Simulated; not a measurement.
# Co2MoB4, PBE: a self-consistent calculation at fixed positions

Program: an electronic-structure code (development build), plane waves with its own PAW datasets. The cell is strained, with displaced atoms. It was generated, and needn't be a real material.

## Input

Lengths are in Å, energies in eV and positions fractional. Keys for the starting density, mixing and convergence are left out.

```yaml
crystal:
  lattice:
    - [-0.014563, 0.024877, 3.002458]
    - [3.078791, 0.007597, -0.014857]
    - [1.562183, 6.26717, -1.456851]
  atoms:
    - { symbol: Co, position: [0.171116, 0.820933, 0.378218] }
    - { symbol: Co, position: [0.800658, 0.136896, 0.652815] }
    - { symbol: Mo, position: [0.537737, 0.983941, 0.007395] }
    - { symbol: B, position: [0.393118, 0.619467, 0.768068] }
    - { symbol: B, position: [0.559466, 0.400756, 0.24498] }
    - { symbol: B, position: [0.946308, 0.542715, 0.891615] }
    - { symbol: B, position: [0.029498, 0.45238, 0.106992] }
kpoints:
  mp_grid: { grid: [6, 6, 3], shift: [0.5, 0.5, 0.0] }
magnetization:
  spin_polarized: false
scf:
  occupations: { method: fermi_dirac }
  lower_state_search: "off"
hamiltonian:
  pseudopotentials: { kind: paw }
  xc: pbe
basis:
  ecutwfc: 420
```

## Result

- Free energy: -15829.9070 eV per cell, -2261.4153 eV per atom (its zero depends on the PAW datasets)
- Energy extrapolated to zero smearing: -15829.8363 eV per cell
- Valence electrons: 60
- k-points at the start of the run: 54
- Spin: not polarised

Electrons near each atom are the smooth valence density's integral over a sphere (radii in Å: Co 1.39, Mo 1.40, B 1.15). The spheres may overlap, only waves up to 11 Å⁻¹ are summed, and the values aren't ionic charges.

| Atom | Electrons |
|---|---|
| Co 1 | 16.84 |
| Co 2 | 17.07 |
| Mo 3 | 13.81 |
| B 4 | 3.51 |
| B 5 | 3.39 |
| B 6 | 4.34 |
| B 7 | 4.28 |

Long-wave Fourier components of the smooth valence density, as its integral over the cell times exp(-iG·r), in electrons:

| h k l | d, Å | Re | Im |
|---|---|---|---|
| 0 0 1 | 6.275 | -4.07 | 1.44 |
| 0 0 2 | 3.138 | 1.90 | 0.28 |
| 0 1 1 | 2.994 | 10.1 | 0.85 |
| 0 1 0 | 2.986 | 16.4 | 2.73 |
| 1 0 0 | 2.931 | 2.87 | 2.54 |
| 1 0 -1 | 2.909 | 4.53 | 3.39 |
| 0 1 2 | 2.486 | -14.2 | 1.11 |
| 0 1 -1 | 2.474 | -15.9 | -4.24 |
| 1 0 1 | 2.458 | -25.2 | 2.12 |
| 1 0 -2 | 2.420 | -24.1 | -4.74 |
| 1 -1 -1 | 2.160 | 15.1 | 2.80 |
| 1 1 0 | 2.139 | 14.3 | 5.00 |
| 0 0 3 | 2.092 | 20.0 | -5.53 |
| 1 -1 0 | 2.048 | -15.7 | 2.04 |

This state isn't known to be the ground state.
